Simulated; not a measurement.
# Hf2O6NaNi, LDA: a self-consistent calculation at fixed positions

Program: an electronic-structure code (development build), plane waves with its own PAW datasets. The cell is disordered. It was generated, and needn't be a real material.

## Input

Lengths are in Å, energies in eV and positions fractional. Keys for the starting density, mixing and convergence are left out.

```yaml
crystal:
  lattice:
    - [4.783312, 0.058135, 0.356872]
    - [0.303932, 4.541276, 0.111554]
    - [0.125615, -0.067184, 5.20668]
  atoms:
    - { symbol: Hf, position: [0.157879, 0.974879, 0.023298] }
    - { symbol: Hf, position: [0.819347, 0.007837, 0.530349] }
    - { symbol: O, position: [0.629946, 0.690211, 0.8394] }
    - { symbol: O, position: [0.640723, 0.566158, 0.453344] }
    - { symbol: O, position: [0.634069, 0.372612, 0.189447] }
    - { symbol: O, position: [0.418547, 0.254752, 0.4272] }
    - { symbol: O, position: [0.511151, 0.721152, 0.206777] }
    - { symbol: O, position: [0.379704, 0.48544, 0.027285] }
    - { symbol: Na, position: [0.101975, 0.482905, 0.71347] }
    - { symbol: Ni, position: [0.010491, 0.483309, 0.242039] }
kpoints:
  mp_grid: { grid: [4, 4, 4], shift: [0.5, 0.5, 0.0] }
magnetization:
  spin_polarized: false
scf:
  occupations: { method: fermi_dirac, width: 0.1491 }
  lower_state_search: "off"
hamiltonian:
  pseudopotentials: { kind: paw }
  xc: lda
basis:
  ecutwfc: 420
```

## Result

- Free energy: -41501.5492 eV per cell, -4150.1549 eV per atom (its zero depends on the PAW datasets)
- Energy extrapolated to zero smearing: -41501.3036 eV per cell
- Valence electrons: 115
- k-points at the start of the run: 32
- Spin: not polarised

Electrons near each atom are the smooth valence density's integral over a sphere (radii in Å: Hf 1.40, O 0.95, Na 1.40, Ni 1.38). The spheres may overlap, only waves up to 11 Å⁻¹ are summed, and the values aren't ionic charges.

| Atom | Electrons |
|---|---|
| Hf 1 | 23.99 |
| Hf 2 | 23.96 |
| O 3 | 5.48 |
| O 4 | 5.63 |
| O 5 | 5.68 |
| O 6 | 5.54 |
| O 7 | 5.65 |
| O 8 | 5.68 |
| Na 9 | 8.83 |
| Ni 10 | 18.18 |

Long-wave Fourier components of the smooth valence density, as its integral over the cell times exp(-iG·r), in electrons:

| h k l | d, Å | Re | Im |
|---|---|---|---|
| 0 0 1 | 5.183 | 0.76 | -17.8 |
| 1 0 0 | 4.759 | 19.1 | 1.75 |
| 0 1 0 | 4.538 | 2.62 | 2.55 |
| 1 0 1 | 3.689 | -1.51 | -35.0 |
| 0 1 1 | 3.424 | -6.08 | 20.8 |
| 1 1 0 | 3.423 | 6.01 | -0.16 |
| 0 1 -1 | 3.405 | 2.18 | -4.28 |
| 1 0 -1 | 3.347 | 3.32 | -30.8 |
| 1 -1 0 | 3.161 | 10.2 | 5.77 |
| 1 1 1 | 2.959 | 0.02 | -25.9 |
| 1 -1 1 | 2.775 | -9.09 | -14.1 |
| 1 1 -1 | 2.764 | 16.0 | -28.6 |
| 1 -1 -1 | 2.628 | 10.4 | -30.5 |
| 0 0 2 | 2.592 | 12.7 | -11.5 |

This state isn't known to be the ground state.
